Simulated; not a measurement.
# F8V4, r2SCAN: a self-consistent calculation at fixed positions

Program: an electronic-structure code (development build), plane waves with its own PAW datasets. The cell matches entry 1536149 of the Crystallography Open Database, at 1.007 times its volume per atom.

## Input

Lengths are in Å, energies in eV and positions fractional. Keys for the starting density, mixing and convergence are left out.

```yaml
crystal:
  lattice:
    - [4.81377659, 4.81377659, 0.0]
    - [4.81377659, -4.81377659, 0.0]
    - [0.0, 0.0, 3.24225844]
  atoms:
    - { symbol: F, position: [0.305, 0.0, 0.0] }
    - { symbol: F, position: [0.805, 0.5, 0.0] }
    - { symbol: F, position: [0.0, 0.195, 0.5] }
    - { symbol: F, position: [0.5, 0.695, 0.5] }
    - { symbol: F, position: [0.195, 0.5, 0.0] }
    - { symbol: F, position: [0.695, 0.0, 0.0] }
    - { symbol: F, position: [0.0, 0.805, 0.5] }
    - { symbol: F, position: [0.5, 0.305, 0.5] }
    - { symbol: V, position: [0.0, 0.0, 0.0] }
    - { symbol: V, position: [0.5, 0.5, 0.0] }
    - { symbol: V, position: [0.0, 0.5, 0.5] }
    - { symbol: V, position: [0.5, 0.0, 0.5] }
kpoints:
  mp_grid: { grid: [3, 3, 6], shift: [0.5, 0.5, 0.5] }
magnetization:
  spin_polarized: true
scf:
  occupations: { method: fermi_dirac, width: 0.0177 }
hamiltonian:
  pseudopotentials: { kind: paw }
  xc: r2scan
basis:
  ecutwfc: 500
```

## Result

- Free energy: -18159.5783 eV per cell, -1513.2982 eV per atom (its zero depends on the PAW datasets)
- Energy extrapolated to zero smearing: -18159.5783 eV per cell
- Valence electrons: 108
- k-points at the start of the run: 9
- Spin: collinear
- Total spin moment of the cell: about 12.0 μB

Electrons near each atom are the smooth valence density's integral over a sphere (radii in Å: F 0.96, V 1.40). The spheres may overlap, only waves up to 11 Å⁻¹ are summed, and the values aren't ionic charges. The spin moments are the program's own, from other spheres that don't overlap.

| Atom | Electrons | Spin moment, μB |
|---|---|---|
| F 1 | 6.78 | 0.03 |
| F 2 | 6.78 | 0.03 |
| F 3 | 6.78 | 0.03 |
| F 4 | 6.78 | 0.03 |
| F 5 | 6.78 | 0.03 |
| F 6 | 6.78 | 0.03 |
| F 7 | 6.78 | 0.03 |
| F 8 | 6.78 | 0.03 |
| V 9 | 12.21 | 2.28 |
| V 10 | 12.21 | 2.28 |
| V 11 | 12.21 | 2.28 |
| V 12 | 12.21 | 2.28 |

Long-wave Fourier components of the smooth valence density, as its integral over the cell times exp(-iG·r), in electrons:

| h k l | d, Å | Re | Im |
|---|---|---|---|
| 0 2 0 | 3.404 | 41.4 | 0.00 |
| 2 0 0 | 3.404 | 41.4 | 0.00 |
| 1 1 1 | 2.689 | 17.1 | 0.00 |
| 1 1 -1 | 2.689 | 17.1 | 0.00 |
| 1 -1 1 | 2.689 | 17.1 | 0.00 |
| 1 -1 -1 | 2.689 | 17.1 | 0.00 |
| 2 2 0 | 2.407 | -0.90 | 0.00 |
| 2 -2 0 | 2.407 | -0.90 | 0.00 |
| 0 2 1 | 2.348 | 33.1 | 0.00 |
| 0 2 -1 | 2.348 | 33.1 | 0.00 |
| 2 0 1 | 2.348 | -33.1 | 0.00 |
| 2 0 -1 | 2.348 | -33.1 | 0.00 |
| 1 3 0 | 2.153 | -20.7 | 0.00 |
| 1 -3 0 | 2.153 | -20.7 | 0.00 |

This state isn't known to be the ground state.
